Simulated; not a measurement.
# La2Cu2Si2, PBEsol: a self-consistent calculation at fixed positions

Program: an electronic-structure code (development build), plane waves with its own PAW datasets. The cell matches entry 1542213 of the Crystallography Open Database, at 1.050 times its volume per atom.

## Input

Lengths are in Å, energies in eV and positions fractional. Keys for the starting density, mixing and convergence are left out.

```yaml
crystal:
  lattice:
    - [4.334756, 0.0, 0.0]
    - [-2.167378, 3.75401, 0.0]
    - [0.0, 0.0, 8.287362]
  atoms:
    - { symbol: La, position: [0.0, 0.0, 0.0] }
    - { symbol: La, position: [0.0, 0.0, 0.5] }
    - { symbol: Cu, position: [0.3333, 0.6667, 0.25] }
    - { symbol: Cu, position: [0.6666, 0.3333, 0.75] }
    - { symbol: Si, position: [0.3333, 0.6667, 0.75] }
    - { symbol: Si, position: [0.6666, 0.3333, 0.25] }
kpoints:
  mp_grid: { grid: [5, 5, 2], shift: [0.0, 0.0, 0.5] }
magnetization:
  spin_polarized: false
scf:
  occupations: { method: gaussian, width: 0.0232 }
  lower_state_search: "off"
hamiltonian:
  pseudopotentials: { kind: paw }
  xc: pbesol
basis:
  ecutwfc: 420
```

## Result

- Free energy: -26746.5314 eV per cell, -4457.7552 eV per atom (its zero depends on the PAW datasets)
- Energy extrapolated to zero smearing: -26746.5299 eV per cell
- Valence electrons: 68
- k-points at the start of the run: 9
- Spin: not polarised

Electrons near each atom are the smooth valence density's integral over a sphere (radii in Å: La 1.40, Cu 1.40, Si 1.40). The spheres may overlap, only waves up to 11 Å⁻¹ are summed, and the values aren't ionic charges.

| Atom | Electrons |
|---|---|
| La 1 | 8.18 |
| La 2 | 8.18 |
| Cu 3 | 18.57 |
| Cu 4 | 18.57 |
| Si 5 | 3.33 |
| Si 6 | 3.33 |

Long-wave Fourier components of the smooth valence density, as its integral over the cell times exp(-iG·r), in electrons:

| h k l | d, Å | Re | Im |
|---|---|---|---|
| 0 0 2 | 4.144 | -24.7 | 0.00 |
| 0 1 0 | 3.754 | -6.71 | 0.00 |
| 1 0 0 | 3.754 | -6.72 | -0.01 |
| 1 -1 0 | 3.754 | -6.72 | -0.01 |
| 0 1 1 | 3.420 | 24.0 | 0.00 |
| 0 1 -1 | 3.420 | -24.0 | 0.00 |
| 1 0 1 | 3.420 | -23.9 | -0.01 |
| 1 0 -1 | 3.420 | 23.9 | 0.01 |
| 1 -1 1 | 3.420 | 23.9 | 0.01 |
| 1 -1 -1 | 3.420 | -23.9 | -0.01 |
| 0 1 2 | 2.782 | 21.7 | 0.00 |
| 0 1 -2 | 2.782 | 21.7 | 0.00 |
| 1 0 2 | 2.782 | 21.8 | 0.00 |
| 1 0 -2 | 2.782 | 21.8 | 0.00 |

This state isn't known to be the ground state.
